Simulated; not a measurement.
# Al8Sr4, PBE: a self-consistent calculation at fixed positions

Program: an electronic-structure code (development build), plane waves with its own PAW datasets. The cell is a crystal's, with a point defect. It was generated, and needn't be a real material.

## Input

Lengths are in Å, energies in eV and positions fractional. Keys for the starting density, mixing and convergence are left out.

```yaml
crystal:
  lattice:
    - [5.723292, -0.046526, -0.005208]
    - [-2.901939, 4.929821, 0.026336]
    - [-0.008453, 0.044477, 9.200183]
  atoms:
    - { symbol: Al, position: [0.894659, 0.70781, 0.24381] }
    - { symbol: Al, position: [0.111061, 0.795267, 0.745079] }
    - { symbol: Sr, position: [0.392299, 0.199804, 0.236209] }
    - { symbol: Al, position: [0.095147, 0.304083, 0.759389] }
    - { symbol: Al, position: [0.845195, 0.194601, 0.240465] }
    - { symbol: Al, position: [0.689125, 0.838096, 0.720532] }
    - { symbol: Al, position: [0.020381, 0.015711, 0.988761] }
    - { symbol: Al, position: [0.019271, 0.043691, 0.495316] }
    - { symbol: Sr, position: [0.341748, 0.670188, 0.048708] }
    - { symbol: Sr, position: [0.622698, 0.328414, 0.557054] }
    - { symbol: Al, position: [0.342354, 0.678188, 0.440944] }
    - { symbol: Sr, position: [0.662108, 0.329394, 0.93876] }
kpoints:
  mp_grid: { grid: [4, 4, 2], shift: [0.0, 0.0, 0.0] }
magnetization:
  spin_polarized: false
scf:
  occupations: { method: fermi_dirac }
  lower_state_search: "off"
hamiltonian:
  pseudopotentials: { kind: paw }
  xc: pbe
basis:
  ecutwfc: 420
```

## Result

- Free energy: -18474.6847 eV per cell, -1539.5571 eV per atom (its zero depends on the PAW datasets)
- Energy extrapolated to zero smearing: -18474.5877 eV per cell
- Valence electrons: 64
- k-points at the start of the run: 20
- Spin: not polarised

Electrons near each atom are the smooth valence density's integral over a sphere (radii in Å: Al 1.40, Sr 1.40). The spheres may overlap, only waves up to 11 Å⁻¹ are summed, and the values aren't ionic charges.

| Atom | Electrons |
|---|---|
| Al 1 | 2.12 |
| Al 2 | 2.09 |
| Sr 3 | 8.49 |
| Al 4 | 2.17 |
| Al 5 | 2.14 |
| Al 6 | 2.16 |
| Al 7 | 2.19 |
| Al 8 | 2.06 |
| Sr 9 | 8.20 |
| Sr 10 | 8.19 |
| Al 11 | 1.76 |
| Sr 12 | 8.24 |

Long-wave Fourier components of the smooth valence density, as its integral over the cell times exp(-iG·r), in electrons:

| h k l | d, Å | Re | Im |
|---|---|---|---|
| 0 0 1 | 9.200 | 6.77 | -3.48 |
| 1 -1 0 | 4.979 | -3.42 | -10.7 |
| 1 0 0 | 4.909 | -11.5 | 0.76 |
| 0 1 0 | 4.906 | -4.45 | -10.8 |
| 0 0 2 | 4.600 | 5.39 | -4.28 |
| 1 -1 -1 | 4.391 | -2.59 | 6.23 |
| 1 -1 1 | 4.367 | -4.58 | 2.15 |
| 0 1 1 | 4.346 | -3.43 | 1.13 |
| 1 0 1 | 4.337 | -9.05 | -0.40 |
| 1 0 -1 | 4.325 | 5.84 | -7.26 |
| 0 1 -1 | 4.312 | -1.32 | 6.29 |
| 1 -1 -2 | 3.389 | -6.96 | 1.56 |
| 0 1 2 | 3.372 | -4.59 | 2.17 |
| 1 -1 2 | 3.368 | -4.36 | 1.67 |

This state isn't known to be the ground state.
